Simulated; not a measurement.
# F6Cs2Cu, r2SCAN: a self-consistent calculation at fixed positions

Program: an electronic-structure code (development build), plane waves with its own PAW datasets. The cell is a slab in vacuum. It was generated, and needn't be a real material.

## Input

Lengths are in Å, energies in eV and positions fractional. Keys for the starting density, mixing and convergence are left out.

```yaml
crystal:
  lattice:
    - [6.256637, 0.0, 0.0]
    - [-3.083455, -5.524713, 0.0]
    - [0.0, 0.0, 15.340284]
  atoms:
    - { symbol: F, position: [0.961724, 0.030827, 0.237654] }
    - { symbol: F, position: [0.696935, 0.291571, 0.101889] }
    - { symbol: F, position: [0.956973, 0.424328, 0.238877] }
    - { symbol: F, position: [0.091738, 0.300631, 0.103596] }
    - { symbol: F, position: [0.700754, 0.904499, 0.09953] }
    - { symbol: F, position: [0.557597, 0.031328, 0.232726] }
    - { symbol: Cs, position: [0.490014, 0.503246, 0.250994] }
    - { symbol: Cs, position: [0.167434, 0.831808, 0.085097] }
    - { symbol: Cu, position: [0.834976, 0.166205, 0.167985] }
kpoints:
  mp_grid: { grid: [4, 3, 1], shift: [0.5, 0.0, 0.0] }
magnetization:
  spin_polarized: true
scf:
  occupations: { method: fermi_dirac }
hamiltonian:
  pseudopotentials: { kind: paw }
  xc: r2scan
basis:
  ecutwfc: 500
```

## Result

- Free energy: -22863.4048 eV per cell, -2540.3783 eV per atom (its zero depends on the PAW datasets)
- Energy extrapolated to zero smearing: -22863.3403 eV per cell
- Valence electrons: 79
- k-points at the start of the run: 6
- Spin: collinear
- Total spin moment of the cell: about 1.0 μB

Electrons near each atom are the smooth valence density's integral over a sphere (radii in Å: F 0.96, Cs 1.40, Cu 1.40). The spheres may overlap, only waves up to 11 Å⁻¹ are summed, and the values aren't ionic charges. The spin moments are the program's own, from other spheres that don't overlap.

| Atom | Electrons | Spin moment, μB |
|---|---|---|
| F 1 | 6.70 | 0.04 |
| F 2 | 6.72 | 0.05 |
| F 3 | 6.71 | 0.09 |
| F 4 | 6.74 | 0.05 |
| F 5 | 6.71 | 0.09 |
| F 6 | 6.69 | 0.04 |
| Cs 7 | 6.67 | 0.00 |
| Cs 8 | 6.67 | 0.00 |
| Cu 9 | 21.22 | 0.60 |

Long-wave Fourier components of the smooth valence density, as its integral over the cell times exp(-iG·r), in electrons:

| h k l | d, Å | Re | Im |
|---|---|---|---|
| 0 0 1 | 15.340 | 35.1 | -62.5 |
| 0 0 2 | 7.670 | -27.3 | -44.8 |
| 0 1 0 | 5.525 | 14.2 | -23.7 |
| 1 0 0 | 5.463 | 13.5 | 23.6 |
| 1 -1 0 | 5.425 | -14.2 | 24.3 |
| 0 1 1 | 5.198 | -11.9 | -21.0 |
| 0 1 -1 | 5.198 | 29.6 | 0.64 |
| 1 0 1 | 5.147 | 28.3 | -0.06 |
| 1 0 -1 | 5.147 | -12.3 | 20.9 |
| 1 -1 1 | 5.115 | 12.3 | 21.3 |
| 1 -1 -1 | 5.115 | -29.8 | -0.37 |
| 0 0 3 | 5.113 | -28.3 | 0.94 |
| 0 1 2 | 4.483 | -20.7 | 0.05 |
| 0 1 -2 | 4.483 | 13.4 | 24.7 |

This state isn't known to be the ground state.
